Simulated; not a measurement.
# Br6Cr2Rb2, a composed functional +U: a self-consistent calculation at fixed positions

Program: an electronic-structure code (development build), plane waves with its own PAW datasets. The cell is a known structure type with other elements put in, then strained and with its atoms displaced. It was generated, and needn't be a real material.

## Input

Lengths are in Å, energies in eV and positions fractional. Keys for the starting density, mixing and convergence are left out.

```yaml
crystal:
  lattice:
    - [3.547246, 6.431477, -0.034109]
    - [-3.671277, 6.503086, -0.01192]
    - [-0.019026, -0.022785, 6.385538]
  atoms:
    - { symbol: Br, position: [0.156415, 0.653615, 0.263784] }
    - { symbol: Br, position: [0.323452, 0.853914, 0.756504] }
    - { symbol: Br, position: [0.171124, 0.158058, 0.292232] }
    - { symbol: Br, position: [0.810549, 0.33815, 0.771531] }
    - { symbol: Br, position: [0.653544, 0.144725, 0.232977] }
    - { symbol: Br, position: [0.823844, 0.870814, 0.756041] }
    - { symbol: Cr, position: [0.000843, 0.00367, 0.022244] }
    - { symbol: Cr, position: [0.013585, 0.978727, 0.508948] }
    - { symbol: Rb, position: [0.374632, 0.329668, 0.73156] }
    - { symbol: Rb, position: [0.651985, 0.689623, 0.253001] }
kpoints:
  mp_grid: { grid: [3, 3, 3], shift: [0.5, 0.0, 0.0] }
magnetization:
  spin_polarized: false
scf:
  occupations: { method: fermi_dirac }
  lower_state_search: "off"
hamiltonian:
  pseudopotentials: { kind: paw }
  xc:
    exchange: { pbe: { weight: 1.0, kappa: 0.539, mu: 0.2028 } }
    correlation: pbe
  hubbard:
    projectors: all-electron-ortho-atomic
    sites: [{ species: Cr, l: d, u_eff: 4.13 }]
basis:
  ecutwfc: 420
```

## Result

- Free energy: -29860.1728 eV per cell, -2986.0173 eV per atom (its zero depends on the PAW datasets)
- Energy extrapolated to zero smearing: -29860.1728 eV per cell
- Valence electrons: 88
- k-points at the start of the run: 14
- Spin: not polarised

Electrons near each atom are the smooth valence density's integral over a sphere (radii in Å: Br 1.40, Cr 1.40, Rb 1.40). The spheres may overlap, only waves up to 11 Å⁻¹ are summed, and the values aren't ionic charges.

| Atom | Electrons |
|---|---|
| Br 1 | 6.10 |
| Br 2 | 6.13 |
| Br 3 | 6.11 |
| Br 4 | 6.09 |
| Br 5 | 6.11 |
| Br 6 | 6.15 |
| Cr 7 | 12.94 |
| Cr 8 | 13.02 |
| Rb 9 | 7.44 |
| Rb 10 | 7.43 |

Eigenvalues of the Hubbard occupation matrices (for one spin):

- Cr 7 3d: 0.07 0.16 0.18 0.99 0.99
- Cr 8 3d: 0.06 0.17 0.21 0.97 0.99

Long-wave Fourier components of the smooth valence density, as its integral over the cell times exp(-iG·r), in electrons:

| h k l | d, Å | Re | Im |
|---|---|---|---|
| 1 1 0 | 6.466 | 24.2 | 2.56 |
| 0 0 1 | 6.385 | -1.23 | -0.89 |
| 0 1 0 | 6.355 | 26.6 | 0.91 |
| 1 0 0 | 6.251 | 20.4 | -0.10 |
| 1 1 -1 | 4.560 | 3.64 | -3.77 |
| 1 1 1 | 4.527 | -1.19 | 2.21 |
| 0 1 1 | 4.509 | 4.11 | -1.91 |
| 0 1 -1 | 4.500 | -3.78 | -0.56 |
| 1 0 -1 | 4.487 | -1.11 | 5.80 |
| 1 0 1 | 4.447 | 0.41 | 1.72 |
| 1 2 0 | 3.733 | 23.1 | -0.11 |
| 2 1 0 | 3.670 | 22.4 | -1.93 |
| 1 -1 0 | 3.609 | 22.4 | -2.66 |
| 2 2 0 | 3.233 | 1.42 | 1.18 |

A later search on this cell and these settings reached a lower state, so the state above isn't the ground state.
